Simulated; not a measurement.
# Mo2Rh6, a composed functional +U: a self-consistent calculation at fixed positions

Program: an electronic-structure code (development build), plane waves with its own PAW datasets. The cell is strained, with displaced atoms. It was generated, and needn't be a real material.

## Input

Lengths are in Å, energies in eV and positions fractional. Keys for the starting density, mixing and convergence are left out.

```yaml
crystal:
  lattice:
    - [2.647228, 4.825573, 0.149168]
    - [-2.731792, 4.874396, 0.054975]
    - [0.075099, 0.09397, 4.225416]
  atoms:
    - { symbol: Mo, position: [0.33676, 0.339756, 0.243594] }
    - { symbol: Mo, position: [0.660629, 0.668634, 0.753048] }
    - { symbol: Rh, position: [0.831813, 0.831609, 0.245117] }
    - { symbol: Rh, position: [0.163891, 0.671317, 0.750173] }
    - { symbol: Rh, position: [0.346243, 0.82534, 0.24771] }
    - { symbol: Rh, position: [0.168009, 0.162308, 0.756237] }
    - { symbol: Rh, position: [0.834648, 0.337119, 0.268656] }
    - { symbol: Rh, position: [0.671467, 0.172215, 0.754695] }
kpoints:
  mp_grid: { grid: [4, 4, 4], shift: [0.0, 0.5, 0.0] }
magnetization:
  spin_polarized: false
scf:
  occupations: { method: fermi_dirac }
  lower_state_search: "off"
hamiltonian:
  pseudopotentials: { kind: paw }
  xc: { exchange: rpbe, correlation: lyp }
  hubbard:
    projectors: all-electron-ortho-atomic
    sites: [{ species: Mo, l: d, u_eff: 3.18 }]
basis:
  ecutwfc: 420
```

## Result

- Free energy: -48358.9870 eV per cell, -6044.8734 eV per atom (its zero depends on the PAW datasets)
- Energy extrapolated to zero smearing: -48358.8824 eV per cell
- Valence electrons: 130
- k-points at the start of the run: 32
- Spin: not polarised

Electrons near each atom are the smooth valence density's integral over a sphere (radii in Å: Mo 1.40, Rh 1.40). The spheres may overlap, only waves up to 11 Å⁻¹ are summed, and the values aren't ionic charges.

| Atom | Electrons |
|---|---|
| Mo 1 | 12.85 |
| Mo 2 | 12.92 |
| Rh 3 | 16.62 |
| Rh 4 | 16.63 |
| Rh 5 | 16.66 |
| Rh 6 | 16.60 |
| Rh 7 | 16.65 |
| Rh 8 | 16.63 |

Eigenvalues of the Hubbard occupation matrices (for one spin):

- Mo 1 4d: 0.48 0.51 0.53 0.54 0.55
- Mo 2 4d: 0.49 0.51 0.52 0.54 0.55

Long-wave Fourier components of the smooth valence density, as its integral over the cell times exp(-iG·r), in electrons:

| h k l | d, Å | Re | Im |
|---|---|---|---|
| 1 1 0 | 4.846 | 4.13 | -1.09 |
| 0 1 0 | 4.739 | 2.12 | 1.03 |
| 1 0 0 | 4.664 | 2.11 | 0.79 |
| 0 0 1 | 4.221 | 0.58 | 0.10 |
| 1 1 1 | 3.254 | -5.82 | 2.93 |
| 1 0 1 | 3.214 | 5.03 | -0.14 |
| 0 1 -1 | 3.168 | -4.79 | -0.59 |
| 0 1 1 | 3.136 | 6.88 | 2.11 |
| 1 1 -1 | 3.116 | 3.89 | -0.12 |
| 1 0 -1 | 3.051 | -6.50 | -2.23 |
| 1 2 0 | 2.792 | -5.91 | -1.26 |
| 2 1 0 | 2.746 | -5.77 | 1.17 |
| 1 -1 0 | 2.688 | -5.69 | 0.74 |
| 2 2 0 | 2.423 | -32.5 | 1.08 |

This state isn't known to be the ground state.
